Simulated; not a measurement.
# N12Cd2Ti2, PBE: a self-consistent calculation at fixed positions

Program: an electronic-structure code (development build), plane waves with its own PAW datasets. The cell is a slab in vacuum. It was generated, and needn't be a real material.

## Input

Lengths are in Å, energies in eV and positions fractional. Keys for the starting density, mixing and convergence are left out.

```yaml
crystal:
  lattice:
    - [5.224566, 0.0, 0.0]
    - [-2.606038, -4.880569, 0.0]
    - [0.0, 0.0, 16.544886]
  atoms:
    - { symbol: "N", position: [0.33831, 0.264897, 0.022508] }
    - { symbol: "N", position: [0.98232, 0.523542, 0.274465] }
    - { symbol: "N", position: [0.887357, 0.312956, 0.088343] }
    - { symbol: "N", position: [0.552178, 0.601403, 0.353775] }
    - { symbol: "N", position: [0.522324, 0.426954, 0.196878] }
    - { symbol: "N", position: [0.148953, 0.7081, 0.451129] }
    - { symbol: "N", position: [0.55147, 0.827724, 0.041034] }
    - { symbol: "N", position: [0.206807, 0.154139, 0.302154] }
    - { symbol: "N", position: [0.640797, 0.0773, 0.237039] }
    - { symbol: "N", position: [0.268854, 0.351684, 0.501819] }
    - { symbol: "N", position: [0.031171, 0.967054, 0.139118] }
    - { symbol: "N", position: [0.669427, 0.225118, 0.397042] }
    - { symbol: Cd, position: [0.937402, 0.034821, 0.033466] }
    - { symbol: Cd, position: [0.615441, 0.323478, 0.296107] }
    - { symbol: Ti, position: [0.271565, 0.705514, 0.163871] }
    - { symbol: Ti, position: [0.936334, 0.002517, 0.429669] }
kpoints:
  mp_grid: { grid: [4, 4, 1], shift: [0.5, 0.0, 0.0] }
magnetization:
  spin_polarized: false
scf:
  occupations: { method: fermi_dirac }
  lower_state_search: "off"
hamiltonian:
  pseudopotentials: { kind: paw }
  xc: pbe
basis:
  ecutwfc: 420
```

## Result

- Free energy: -26061.0560 eV per cell, -1628.8160 eV per atom (its zero depends on the PAW datasets)
- Energy extrapolated to zero smearing: -26060.7257 eV per cell
- Valence electrons: 124
- k-points at the start of the run: 8
- Spin: not polarised

Electrons near each atom are the smooth valence density's integral over a sphere (radii in Å: N 1.02, Cd 1.40, Ti 1.40). The spheres may overlap, only waves up to 11 Å⁻¹ are summed, and the values aren't ionic charges.

| Atom | Electrons |
|---|---|
| N 1 | 4.38 |
| N 2 | 4.69 |
| N 3 | 4.40 |
| N 4 | 4.37 |
| N 5 | 4.45 |
| N 6 | 4.13 |
| N 7 | 4.58 |
| N 8 | 4.45 |
| N 9 | 4.68 |
| N 10 | 4.18 |
| N 11 | 4.44 |
| N 12 | 4.57 |
| Cd 13 | 20.11 |
| Cd 14 | 21.37 |
| Ti 15 | 10.33 |
| Ti 16 | 10.37 |

Long-wave Fourier components of the smooth valence density, as its integral over the cell times exp(-iG·r), in electrons:

| h k l | d, Å | Re | Im |
|---|---|---|---|
| 0 0 1 | 16.545 | 9.17 | -73.8 |
| 0 0 2 | 8.272 | 5.13 | 1.12 |
| 0 0 3 | 5.515 | 17.5 | -16.8 |
| 0 1 0 | 4.881 | 11.4 | -21.1 |
| 0 1 1 | 4.681 | 1.09 | 7.12 |
| 0 1 -1 | 4.681 | 29.1 | 0.41 |
| 1 0 0 | 4.609 | 5.57 | 8.91 |
| 1 -1 0 | 4.604 | 11.5 | 0.74 |
| 1 0 1 | 4.440 | 17.5 | 7.44 |
| 1 0 -1 | 4.440 | -0.04 | -7.15 |
| 1 -1 1 | 4.435 | -5.23 | 19.3 |
| 1 -1 -1 | 4.435 | 16.7 | 9.81 |
| 0 1 2 | 4.204 | 37.1 | -0.26 |
| 0 1 -2 | 4.204 | 13.9 | 11.3 |

This state isn't known to be the ground state.
